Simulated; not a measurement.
# Rb4As2O7Li2, a composed functional: a self-consistent calculation at fixed positions

Program: an electronic-structure code (development build), plane waves with its own PAW datasets. The cell is a crystal's, with a point defect. It was generated, and needn't be a real material.

## Input

Lengths are in Å, energies in eV and positions fractional. Keys for the starting density, mixing and convergence are left out.

```yaml
crystal:
  lattice:
    - [5.8988, 0.084297, -0.057037]
    - [2.864603, -6.111814, -0.04748]
    - [0.077643, -0.02566, -7.839632]
  atoms:
    - { symbol: Rb, position: [0.39632, 0.209465, 0.996853] }
    - { symbol: Rb, position: [0.601859, 0.792553, 0.503579] }
    - { symbol: As, position: [0.30563, 0.381352, 0.561245] }
    - { symbol: As, position: [0.693812, 0.61501, 0.051615] }
    - { symbol: O, position: [0.172143, 0.660079, 0.516832] }
    - { symbol: O, position: [0.809465, 0.344622, 0.02379] }
    - { symbol: Rb, position: [0.948671, 0.114054, 0.350752] }
    - { symbol: Rb, position: [0.061043, 0.883492, 0.849382] }
    - { symbol: O, position: [0.635937, 0.739341, 0.863598] }
    - { symbol: Li, position: [0.793061, 0.418576, 0.770539] }
    - { symbol: Li, position: [0.203731, 0.577182, 0.271083] }
    - { symbol: O, position: [0.126553, 0.297145, 0.654944] }
    - { symbol: O, position: [0.870094, 0.710948, 0.163444] }
    - { symbol: O, position: [0.598419, 0.285965, 0.662918] }
    - { symbol: O, position: [0.410137, 0.711591, 0.152459] }
kpoints:
  mp_grid: { grid: [4, 3, 3], shift: [0.0, 0.0, 0.0] }
magnetization:
  spin_polarized: false
scf:
  occupations: { method: tetrahedron }
  lower_state_search: "off"
hamiltonian:
  pseudopotentials: { kind: paw }
  xc: { exchange: r2scan, correlation: pbe }
total_charge: 1
basis:
  ecutwfc: 500
```

## Result

- Free energy: -27242.1969 eV per cell, -1816.1465 eV per atom (its zero depends on the PAW datasets)
- Valence electrons: 113
- k-points at the start of the run: 19
- Spin: not polarised

Electrons near each atom are the smooth valence density's integral over a sphere (radii in Å: Rb 1.40, As 1.40, O 0.95, Li 1.40). The spheres may overlap, only waves up to 11 Å⁻¹ are summed, and the values aren't ionic charges.

| Atom | Electrons |
|---|---|
| Rb 1 | 7.45 |
| Rb 2 | 7.46 |
| As 3 | 16.15 |
| As 4 | 16.95 |
| O 5 | 5.71 |
| O 6 | 5.81 |
| Rb 7 | 7.45 |
| Rb 8 | 7.46 |
| O 9 | 5.84 |
| Li 10 | 3.39 |
| Li 11 | 3.19 |
| O 12 | 5.93 |
| O 13 | 5.79 |
| O 14 | 5.68 |
| O 15 | 5.78 |

Long-wave Fourier components of the smooth valence density, as its integral over the cell times exp(-iG·r), in electrons:

| h k l | d, Å | Re | Im |
|---|---|---|---|
| 0 0 1 | 7.838 | 4.21 | 5.39 |
| 0 1 0 | 6.152 | -21.9 | 5.92 |
| 1 0 0 | 5.377 | -6.13 | 4.51 |
| 1 1 0 | 5.260 | -6.03 | -4.14 |
| 0 1 1 | 4.855 | 13.1 | 13.4 |
| 0 1 -1 | 4.824 | -14.5 | 14.5 |
| 1 0 1 | 4.465 | 2.88 | 21.8 |
| 1 1 1 | 4.410 | -8.34 | -27.3 |
| 1 0 -1 | 4.403 | -10.0 | 28.5 |
| 1 1 -1 | 4.327 | 5.37 | -20.9 |
| 0 0 2 | 3.919 | 21.5 | -19.6 |
| 1 -1 0 | 3.412 | 19.9 | 2.31 |
| 1 2 0 | 3.323 | 20.6 | -3.22 |
| 0 1 2 | 3.316 | -16.7 | 20.8 |

This state isn't known to be the ground state.
